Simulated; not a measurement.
# Cd5Ga6H2, a composed functional: a self-consistent calculation at fixed positions

Program: an electronic-structure code (development build), plane waves with its own PAW datasets. The cell is a known structure type with other elements put in, at an estimated volume. It was generated, and needn't be a real material.

## Input

Lengths are in Å, energies in eV and positions fractional. Keys for the starting density, mixing and convergence are left out.

```yaml
crystal:
  lattice:
    - [3.692832, 0.0, 0.0]
    - [-1.846416, 3.198088, 0.0]
    - [0.0, 0.0, 18.220571]
  atoms:
    - { symbol: Cd, position: [0.6667, 0.3333, 0.1667] }
    - { symbol: Cd, position: [0.3333, 0.6667, 0.8333] }
    - { symbol: Ga, position: [0.6667, 0.3333, 0.9167] }
    - { symbol: Ga, position: [0.3333, 0.6667, 0.0833] }
    - { symbol: Ga, position: [0.6667, 0.3333, 0.407] }
    - { symbol: Ga, position: [0.3333, 0.6667, 0.593] }
    - { symbol: Cd, position: [0.0, 0.0, 0.0] }
    - { symbol: Ga, position: [0.0, 0.0, 0.7502] }
    - { symbol: Ga, position: [0.0, 0.0, 0.2498] }
    - { symbol: H, position: [0.6667, 0.3333, 0.4732] }
    - { symbol: H, position: [0.3333, 0.6667, 0.5268] }
    - { symbol: Cd, position: [0.3333, 0.6667, 0.3332] }
    - { symbol: Cd, position: [0.6667, 0.3333, 0.6668] }
kpoints:
  mp_grid: { grid: [6, 6, 1], shift: [0.0, 0.0, 0.0] }
magnetization:
  spin_polarized: false
scf:
  occupations: { method: gaussian, width: 0.0663 }
  lower_state_search: "off"
hamiltonian:
  pseudopotentials: { kind: paw }
  xc: { exchange: r2scan, correlation: pbesol }
basis:
  ecutwfc: 500
```

## Result

- Free energy: -64179.9522 eV per cell, -4936.9194 eV per atom (its zero depends on the PAW datasets)
- Energy extrapolated to zero smearing: -64179.9440 eV per cell
- Valence electrons: 180
- k-points at the start of the run: 13
- Spin: not polarised

Electrons near each atom are the smooth valence density's integral over a sphere (radii in Å: Cd 1.40, Ga 1.40, H 0.66). The spheres may overlap, only waves up to 11 Å⁻¹ are summed, and the values aren't ionic charges.

| Atom | Electrons |
|---|---|
| Cd 1 | 19.01 |
| Cd 2 | 19.01 |
| Ga 3 | 12.27 |
| Ga 4 | 12.27 |
| Ga 5 | 12.63 |
| Ga 6 | 12.63 |
| Cd 7 | 19.03 |
| Ga 8 | 12.27 |
| Ga 9 | 12.27 |
| H 10 | 0.95 |
| H 11 | 0.95 |
| Cd 12 | 19.09 |
| Cd 13 | 19.09 |

Long-wave Fourier components of the smooth valence density, as its integral over the cell times exp(-iG·r), in electrons:

| h k l | d, Å | Re | Im |
|---|---|---|---|
| 0 0 1 | 18.221 | 18.7 | 0.00 |
| 0 0 2 | 9.110 | -19.9 | 0.00 |
| 0 0 3 | 6.074 | 20.5 | 0.00 |
| 0 0 4 | 4.555 | -19.1 | 0.00 |
| 0 0 5 | 3.644 | 16.2 | 0.00 |
| 1 0 0 | 3.198 | -14.9 | 0.00 |
| 0 1 0 | 3.198 | -14.9 | 0.00 |
| 1 -1 0 | 3.198 | -14.9 | 0.00 |
| 1 0 1 | 3.150 | 15.5 | 0.00 |
| 1 0 -1 | 3.150 | 13.3 | 0.00 |
| 0 1 1 | 3.150 | 13.3 | 0.00 |
| 0 1 -1 | 3.150 | 15.5 | 0.00 |
| 1 -1 1 | 3.150 | 13.3 | 0.00 |
| 1 -1 -1 | 3.150 | 15.5 | 0.00 |

This state isn't known to be the ground state.
